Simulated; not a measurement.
# Al4O8Ca2, RPBE: a self-consistent calculation at fixed positions

Program: an electronic-structure code (development build), plane waves with its own PAW datasets. The cell is a crystal's, with a point defect. It was generated, and needn't be a real material.

## Input

Lengths are in Å, energies in eV and positions fractional. Keys for the starting density, mixing and convergence are left out.

```yaml
crystal:
  lattice:
    - [5.646891, 0.131259, 0.054638]
    - [0.088893, 3.842939, -0.081648]
    - [-1.344547, -0.182946, 6.912111]
  atoms:
    - { symbol: Al, position: [0.640775, 0.244888, 0.071424] }
    - { symbol: O, position: [0.361206, 0.752723, 0.926784] }
    - { symbol: O, position: [0.135155, 0.249563, 0.071007] }
    - { symbol: O, position: [0.860403, 0.738373, 0.928456] }
    - { symbol: Al, position: [0.347446, 0.256402, 0.888153] }
    - { symbol: Al, position: [0.651628, 0.750035, 0.1128] }
    - { symbol: Ca, position: [0.740849, 0.250645, 0.434986] }
    - { symbol: Ca, position: [0.274248, 0.751193, 0.574572] }
    - { symbol: O, position: [0.544403, 0.236793, 0.697662] }
    - { symbol: O, position: [0.4473, 0.752454, 0.309732] }
    - { symbol: O, position: [0.065461, 0.254869, 0.693323] }
    - { symbol: O, position: [0.935125, 0.75614, 0.306131] }
    - { symbol: O, position: [0.842697, 0.257204, 0.864378] }
    - { symbol: Al, position: [0.160904, 0.752556, 0.135305] }
kpoints:
  mp_grid: { grid: [3, 5, 3], shift: [0.0, 0.5, 0.5] }
magnetization:
  spin_polarized: false
scf:
  occupations: { method: gaussian, width: 0.0375 }
  lower_state_search: "off"
hamiltonian:
  pseudopotentials: { kind: paw }
  xc: rpbe
total_charge: 1
basis:
  ecutwfc: 420
```

## Result

- Free energy: -10359.9777 eV per cell, -739.9984 eV per atom (its zero depends on the PAW datasets)
- Energy extrapolated to zero smearing: -10359.9730 eV per cell
- Valence electrons: 79
- k-points at the start of the run: 23
- Spin: not polarised

Electrons near each atom are the smooth valence density's integral over a sphere (radii in Å: Al 1.40, O 0.95, Ca 1.40). The spheres may overlap, only waves up to 11 Å⁻¹ are summed, and the values aren't ionic charges.

| Atom | Electrons |
|---|---|
| Al 1 | 3.18 |
| O 2 | 5.83 |
| O 3 | 5.72 |
| O 4 | 5.55 |
| Al 5 | 3.85 |
| Al 6 | 4.03 |
| Ca 7 | 8.60 |
| Ca 8 | 8.57 |
| O 9 | 5.59 |
| O 10 | 5.75 |
| O 11 | 5.62 |
| O 12 | 5.73 |
| O 13 | 5.32 |
| Al 14 | 3.43 |

Long-wave Fourier components of the smooth valence density, as its integral over the cell times exp(-iG·r), in electrons:

| h k l | d, Å | Re | Im |
|---|---|---|---|
| 0 0 1 | 6.920 | 2.19 | 4.79 |
| 1 0 0 | 5.551 | 2.26 | 0.06 |
| 1 0 -1 | 4.769 | 1.26 | -0.56 |
| 1 0 1 | 3.993 | 7.83 | -0.46 |
| 0 1 0 | 3.837 | 0.12 | 0.20 |
| 0 0 2 | 3.460 | 2.10 | 6.61 |
| 0 1 -1 | 3.420 | -11.7 | 1.24 |
| 0 1 1 | 3.295 | 10.3 | 0.67 |
| 1 1 0 | 3.213 | 10.3 | -5.64 |
| 1 0 -2 | 3.207 | 15.8 | -1.75 |
| 1 -1 0 | 3.102 | -11.5 | 5.02 |
| 1 1 -1 | 3.085 | -11.9 | -6.52 |
| 1 -1 -1 | 2.903 | 10.8 | 7.08 |
| 2 0 0 | 2.775 | -1.44 | 8.36 |

This state isn't known to be the ground state.
